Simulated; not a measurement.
# Ag2Sn2Eu, r2SCAN +U: a self-consistent calculation at fixed positions

Program: an electronic-structure code (development build), plane waves with its own PAW datasets. The cell is a known structure type with other elements put in, then strained and with its atoms displaced. It was generated, and needn't be a real material.

## Input

Lengths are in Å, energies in eV and positions fractional. Keys for the starting density, mixing and convergence are left out.

```yaml
crystal:
  lattice:
    - [-0.005439, 4.551421, -0.011485]
    - [4.574054, -0.005439, -0.010528]
    - [2.297122, 2.286972, -5.571864]
  atoms:
    - { symbol: Ag, position: [0.727812, 0.24524, 0.501146] }
    - { symbol: Ag, position: [0.255994, 0.767029, 0.494198] }
    - { symbol: Sn, position: [0.394106, 0.380918, 0.25466] }
    - { symbol: Sn, position: [0.618063, 0.616822, 0.771024] }
    - { symbol: Eu, position: [0.971682, 0.02268, 0.003541] }
kpoints:
  mp_grid: { grid: [4, 4, 3], shift: [0.5, 0.5, 0.0] }
magnetization:
  spin_polarized: true
scf:
  occupations: { method: fermi_dirac }
hamiltonian:
  pseudopotentials: { kind: paw }
  xc: r2scan
  hubbard:
    projectors: all-electron-ortho-atomic
    sites: [{ species: Eu, l: f, u: 7.8, j: 0.47 }]
basis:
  ecutwfc: 500
```

## Result

- Free energy: -36066.5934 eV per cell, -7213.3187 eV per atom (its zero depends on the PAW datasets)
- Energy extrapolated to zero smearing: -36066.5615 eV per cell
- Valence electrons: 83
- k-points at the start of the run: 24
- Spin: collinear
- Total spin moment of the cell: about 7.1 μB

Electrons near each atom are the smooth valence density's integral over a sphere (radii in Å: Ag 1.40, Sn 1.40, Eu 1.40). The spheres may overlap, only waves up to 11 Å⁻¹ are summed, and the values aren't ionic charges. The spin moments are the program's own, from other spheres that don't overlap.

| Atom | Electrons | Spin moment, μB |
|---|---|---|
| Ag 1 | 18.26 | 0.00 |
| Ag 2 | 18.24 | -0.01 |
| Sn 3 | 12.54 | -0.01 |
| Sn 4 | 12.45 | -0.01 |
| Eu 5 | 14.85 | 6.99 |

Eigenvalues of the Hubbard occupation matrices (spin up; spin down):

- Eu 5 4f: 0.99 0.99 0.99 1.00 1.00 1.00 1.00; 0.00 0.00 0.00 0.00 0.00 0.00 0.00

Long-wave Fourier components of the smooth valence density, as its integral over the cell times exp(-iG·r), in electrons:

| h k l | d, Å | Re | Im |
|---|---|---|---|
| 0 0 1 | 5.561 | -18.2 | -0.90 |
| 0 1 1 | 4.237 | -3.97 | -0.93 |
| 0 1 0 | 4.223 | -0.98 | -1.95 |
| 1 0 1 | 4.220 | 0.13 | 3.75 |
| 1 0 0 | 4.205 | -6.33 | 2.66 |
| 1 -1 0 | 3.230 | 0.65 | 0.10 |
| 1 1 1 | 3.222 | 1.19 | -2.51 |
| 0 1 2 | 2.886 | 20.3 | -3.38 |
| 1 0 2 | 2.881 | 18.9 | -0.99 |
| 0 1 -1 | 2.873 | 17.1 | -0.14 |
| 1 0 -1 | 2.867 | 21.4 | 2.37 |
| 1 1 2 | 2.796 | 32.6 | 0.99 |
| 1 -1 1 | 2.793 | 32.8 | 5.16 |
| 1 -1 -1 | 2.793 | 33.8 | 4.91 |

This state isn't known to be the ground state.
